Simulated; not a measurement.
# RbGa, a composed functional: a self-consistent calculation at fixed positions

Program: an electronic-structure code (development build), plane waves with its own PAW datasets. The system is an isolated atom, molecule or cluster in a periodic box.

## Input

Lengths are in Å, energies in eV and positions fractional. Keys for the starting density, mixing and convergence are left out.

```yaml
crystal:
  lattice:
    - [9.378338, 0.0, 0.0]
    - [0.0, 10.767981, 0.0]
    - [0.0, 0.0, 11.373581]
  atoms:
    - { symbol: Rb, position: [0.54797691, 0.413430065, 0.364974106], spin: 1.0 }
    - { symbol: Ga, position: [0.45202309, 0.586569935, 0.635025894], spin: 1.0 }
kpoints:
  mp_grid: { grid: [1, 1, 1], shift: [0, 0, 0] }
magnetization:
  spin_polarized: true
scf:
  occupations: { method: methfessel_paxton, width: 0.0381 }
hamiltonian:
  pseudopotentials: { kind: paw }
  xc:
    exchange: pbe
    correlation: pbe
    exx: { coeff: 0.455, omega: 0.232 }
basis:
  ecutwfc: 420
```

## Result

- Free energy: -7052.9172 eV per cell, -3526.4586 eV per atom (its zero depends on the PAW datasets)
- Valence electrons: 22
- k-points at the start of the run: 1
- Spin: collinear
- Total spin moment of the cell: about 2.0 μB

Electrons near each atom are the smooth valence density's integral over a sphere (radii in Å: Rb 1.40, Ga 1.40). The spheres may overlap, only waves up to 11 Å⁻¹ are summed, and the values aren't ionic charges. The spin moments are the program's own, from other spheres that don't overlap.

| Atom | Electrons | Spin moment, μB |
|---|---|---|
| Rb 1 | 7.44 | 0.09 |
| Ga 2 | 11.52 | 0.71 |

Long-wave Fourier components of the smooth valence density, as its integral over the cell times exp(-iG·r), in electrons:

| h k l | d, Å | Re | Im |
|---|---|---|---|
| 0 0 1 | 11.374 | -13.9 | 3.65 |
| 0 1 0 | 10.768 | -17.8 | 2.48 |
| 1 0 0 | 9.378 | -19.7 | -1.48 |
| 0 1 1 | 7.819 | 3.74 | -4.76 |
| 0 1 -1 | 7.819 | 18.8 | 1.39 |
| 1 0 1 | 7.236 | 16.8 | -2.53 |
| 1 0 -1 | 7.236 | 8.15 | 4.46 |
| 1 1 0 | 7.072 | 19.0 | -1.17 |
| 1 -1 0 | 7.072 | 13.0 | 3.58 |
| 1 1 1 | 6.006 | -8.79 | 4.34 |
| 1 1 -1 | 6.006 | -15.4 | -2.70 |
| 1 -1 1 | 6.006 | -18.6 | 0.01 |
| 1 -1 -1 | 6.006 | 2.10 | -4.78 |
| 0 0 2 | 5.687 | -2.16 | -4.62 |

This state isn't known to be the ground state.
